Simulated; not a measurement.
# Cu4Y8, a composed functional: a self-consistent calculation at fixed positions

Program: an electronic-structure code (development build), plane waves with its own PAW datasets. The cell is a known structure type with other elements put in, then strained and with its atoms displaced. It was generated, and needn't be a real material.

## Input

Lengths are in Å, energies in eV and positions fractional. Keys for the starting density, mixing and convergence are left out.

```yaml
crystal:
  lattice:
    - [7.106182, 0.018475, -0.051999]
    - [0.012809, 4.891454, -0.089025]
    - [-0.065102, -0.160762, 8.835664]
  atoms:
    - { symbol: Cu, position: [0.23705, 0.255388, 0.419169] }
    - { symbol: Cu, position: [0.253043, 0.759432, 0.902852] }
    - { symbol: Cu, position: [0.740085, 0.231382, 0.100099] }
    - { symbol: Cu, position: [0.746877, 0.749501, 0.605434] }
    - { symbol: "Y", position: [0.127327, 0.272135, 0.092294] }
    - { symbol: "Y", position: [0.347276, 0.718915, 0.561103] }
    - { symbol: "Y", position: [0.645529, 0.25712, 0.428317] }
    - { symbol: "Y", position: [0.856332, 0.747193, 0.911688] }
    - { symbol: "Y", position: [0.008532, 0.285248, 0.674272] }
    - { symbol: "Y", position: [0.478999, 0.75515, 0.190871] }
    - { symbol: "Y", position: [0.499598, 0.270107, 0.817964] }
    - { symbol: "Y", position: [0.993697, 0.780928, 0.292178] }
kpoints:
  mp_grid: { grid: [3, 4, 2], shift: [0.0, 0.0, 0.0] }
magnetization:
  spin_polarized: false
scf:
  occupations: { method: fermi_dirac }
  lower_state_search: "off"
hamiltonian:
  pseudopotentials: { kind: paw }
  xc: { exchange: b88, correlation: pbe }
basis:
  ecutwfc: 420
```

## Result

- Free energy: -57436.0837 eV per cell, -4786.3403 eV per atom (its zero depends on the PAW datasets)
- Energy extrapolated to zero smearing: -57435.8964 eV per cell
- Valence electrons: 164
- k-points at the start of the run: 14
- Spin: not polarised

Electrons near each atom are the smooth valence density's integral over a sphere (radii in Å: Cu 1.40, Y 1.40). The spheres may overlap, only waves up to 11 Å⁻¹ are summed, and the values aren't ionic charges.

| Atom | Electrons |
|---|---|
| Cu 1 | 18.53 |
| Cu 2 | 18.41 |
| Cu 3 | 18.44 |
| Cu 4 | 18.46 |
| Y 5 | 8.95 |
| Y 6 | 8.96 |
| Y 7 | 8.90 |
| Y 8 | 8.90 |
| Y 9 | 8.83 |
| Y 10 | 8.81 |
| Y 11 | 8.78 |
| Y 12 | 8.84 |

Long-wave Fourier components of the smooth valence density, as its integral over the cell times exp(-iG·r), in electrons:

| h k l | d, Å | Re | Im |
|---|---|---|---|
| 0 0 1 | 8.831 | -1.46 | 0.30 |
| 1 0 0 | 7.106 | 0.96 | -0.99 |
| 1 0 -1 | 5.576 | 4.49 | 2.95 |
| 1 0 1 | 5.497 | 3.30 | 0.88 |
| 0 1 0 | 4.889 | -1.75 | 0.15 |
| 0 0 2 | 4.415 | 18.9 | -3.46 |
| 0 1 -1 | 4.345 | 28.2 | 6.90 |
| 0 1 1 | 4.213 | -20.8 | -1.29 |
| 1 1 0 | 4.037 | 1.37 | 1.94 |
| 1 -1 0 | 4.019 | -0.35 | 4.09 |
| 1 0 -2 | 3.775 | -43.1 | -3.12 |
| 1 0 2 | 3.726 | 39.7 | -6.22 |
| 1 1 -1 | 3.726 | 33.5 | 7.45 |
| 1 -1 1 | 3.688 | -32.8 | -0.39 |

This state isn't known to be the ground state.
